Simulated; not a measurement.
# Cu2P2Na4, B3LYP: a self-consistent calculation at fixed positions

Program: an electronic-structure code (development build), plane waves with its own PAW datasets. The cell is strained, with displaced atoms. It was generated, and needn't be a real material.

## Input

Lengths are in Å, energies in eV and positions fractional. Keys for the starting density, mixing and convergence are left out.

```yaml
crystal:
  lattice:
    - [4.310818, 3.478138, -0.019861]
    - [4.298363, -3.462669, -0.014138]
    - [0.020784, 0.004345, -5.289889]
  atoms:
    - { symbol: Cu, position: [0.496735, 0.480891, 0.945919] }
    - { symbol: Cu, position: [0.476214, 0.481715, 0.448142] }
    - { symbol: P, position: [0.284709, 0.760057, 0.771417] }
    - { symbol: P, position: [0.759879, 0.227689, 0.290959] }
    - { symbol: Na, position: [0.69373, 0.946994, 0.767532] }
    - { symbol: Na, position: [0.320937, 0.01455, 0.206582] }
    - { symbol: Na, position: [0.957708, 0.694378, 0.22835] }
    - { symbol: Na, position: [0.044732, 0.338585, 0.750514] }
kpoints:
  mp_grid: { grid: [2, 2, 2], shift: [0, 0, 0] }
magnetization:
  spin_polarized: false
scf:
  occupations: { method: fermi_dirac }
hamiltonian:
  pseudopotentials: { kind: paw }
  xc: b3lyp
basis:
  ecutwfc: 420
```

## Result

The hybrid ran on the mesh above. Its free energy and density were then corrected to a 4×4×4 mesh, by adding the change that a BLYP run showed between the two meshes.

- Free energy: -20746.0459 eV per cell, -2593.2557 eV per atom (its zero depends on the PAW datasets)
- Valence electrons: 84
- k-points at the start of the run: 8
- Spin: not polarised

Electrons near each atom are the smooth valence density's integral over a sphere (radii in Å: Cu 1.40, P 1.39, Na 1.40). The spheres may overlap, only waves up to 11 Å⁻¹ are summed, and the values aren't ionic charges.

| Atom | Electrons |
|---|---|
| Cu 1 | 18.89 |
| Cu 2 | 18.82 |
| P 3 | 4.96 |
| P 4 | 4.73 |
| Na 5 | 8.32 |
| Na 6 | 8.35 |
| Na 7 | 8.29 |
| Na 8 | 8.28 |

Long-wave Fourier components of the smooth valence density, as the integral over the cell of the density times exp(-iG·r), in electrons:

| h k l | d, Å | Re | Im |
|---|---|---|---|
| 1 0 0 | 5.413 | -26.0 | -2.69 |
| 0 1 0 | 5.394 | -25.2 | -1.46 |
| 0 0 1 | 5.290 | 3.55 | 0.62 |
| 1 1 0 | 4.304 | 20.2 | 6.48 |
| 1 0 1 | 3.795 | -4.68 | -0.43 |
| 0 1 1 | 3.784 | 6.79 | 0.13 |
| 1 0 -1 | 3.772 | 4.00 | 0.58 |
| 0 1 -1 | 3.770 | -2.12 | 3.94 |
| 1 -1 0 | 3.470 | 20.9 | 0.12 |
| 1 1 1 | 3.352 | -1.41 | -3.99 |
| 1 1 -1 | 3.326 | -2.50 | -0.34 |
| 1 -1 1 | 2.904 | -25.2 | -2.67 |
| 1 -1 -1 | 2.900 | 23.9 | -4.49 |
| 2 0 0 | 2.706 | 26.6 | 6.07 |

This state isn't known to be the ground state.
